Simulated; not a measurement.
# Ag5Ba2LaS6, r2SCAN: a self-consistent calculation at fixed positions

Program: an electronic-structure code (development build), plane waves with its own PAW datasets. The cell is disordered. It was generated, and needn't be a real material.

## Input

Lengths are in Å, energies in eV and positions fractional. Keys for the starting density, mixing and convergence are left out.

```yaml
crystal:
  lattice:
    - [7.103897, -0.172593, 0.382539]
    - [-0.156981, 6.943509, 0.177828]
    - [-0.239354, -0.136188, 7.289788]
  atoms:
    - { symbol: Ag, position: [0.863901, 0.778282, 0.960705] }
    - { symbol: Ag, position: [0.680194, 0.47753, 0.62587] }
    - { symbol: Ag, position: [0.452686, 0.759041, 0.815863] }
    - { symbol: Ba, position: [0.454, 0.501451, 0.211617] }
    - { symbol: Ba, position: [0.914694, 0.218521, 0.247564] }
    - { symbol: La, position: [0.198132, 0.118166, 0.678188] }
    - { symbol: S, position: [0.133822, 0.506503, 0.504342] }
    - { symbol: S, position: [0.108412, 0.495458, 0.959186] }
    - { symbol: S, position: [0.908382, 0.793836, 0.598141] }
    - { symbol: S, position: [0.686854, 0.049283, 0.593507] }
    - { symbol: Ag, position: [0.35489, 0.026609, 0.24933] }
    - { symbol: Ag, position: [0.589944, 0.175763, 0.915822] }
    - { symbol: S, position: [0.670809, 0.857104, 0.330263] }
    - { symbol: S, position: [0.933509, 0.65917, 0.296347] }
kpoints:
  mp_grid: { grid: [3, 3, 3], shift: [0.0, 0.5, 0.5] }
magnetization:
  spin_polarized: false
scf:
  occupations: { method: fermi_dirac, width: 0.1106 }
  lower_state_search: "off"
hamiltonian:
  pseudopotentials: { kind: paw }
  xc: r2scan
basis:
  ecutwfc: 500
```

## Result

- Free energy: -61650.7243 eV per cell, -4403.6232 eV per atom (its zero depends on the PAW datasets)
- Energy extrapolated to zero smearing: -61650.5914 eV per cell
- Valence electrons: 162
- k-points at the start of the run: 14
- Spin: not polarised

Electrons near each atom are the smooth valence density's integral over a sphere (radii in Å: Ag 1.40, Ba 1.40, La 1.40, S 1.32). The spheres may overlap, only waves up to 11 Å⁻¹ are summed, and the values aren't ionic charges.

| Atom | Electrons |
|---|---|
| Ag 1 | 17.95 |
| Ag 2 | 17.91 |
| Ag 3 | 17.91 |
| Ba 4 | 7.38 |
| Ba 5 | 7.40 |
| La 6 | 8.04 |
| S 7 | 5.27 |
| S 8 | 5.20 |
| S 9 | 5.29 |
| S 10 | 5.25 |
| Ag 11 | 17.99 |
| Ag 12 | 18.00 |
| S 13 | 5.38 |
| S 14 | 5.29 |

Long-wave Fourier components of the smooth valence density, as the integral over the cell of the density times exp(-iG·r), in electrons:

| h k l | d, Å | Re | Im |
|---|---|---|---|
| 0 0 1 | 7.293 | 12.5 | 14.2 |
| 1 0 0 | 7.107 | -24.1 | 19.9 |
| 0 1 0 | 6.940 | 8.20 | 11.9 |
| 1 0 1 | 5.146 | -23.2 | -8.45 |
| 1 -1 0 | 5.083 | -3.34 | -20.2 |
| 0 1 1 | 5.049 | 2.40 | -3.27 |
| 1 0 -1 | 5.035 | 9.81 | 13.3 |
| 0 1 -1 | 5.006 | 21.4 | 18.7 |
| 1 1 0 | 4.856 | -16.5 | -2.76 |
| 1 -1 1 | 4.188 | -8.49 | 4.29 |
| 1 -1 -1 | 4.152 | -3.72 | -0.29 |
| 1 1 1 | 4.082 | -5.07 | 35.1 |
| 1 1 -1 | 4.003 | -8.39 | 9.22 |
| 0 0 2 | 3.647 | -12.2 | 9.00 |

This state isn't known to be the ground state.
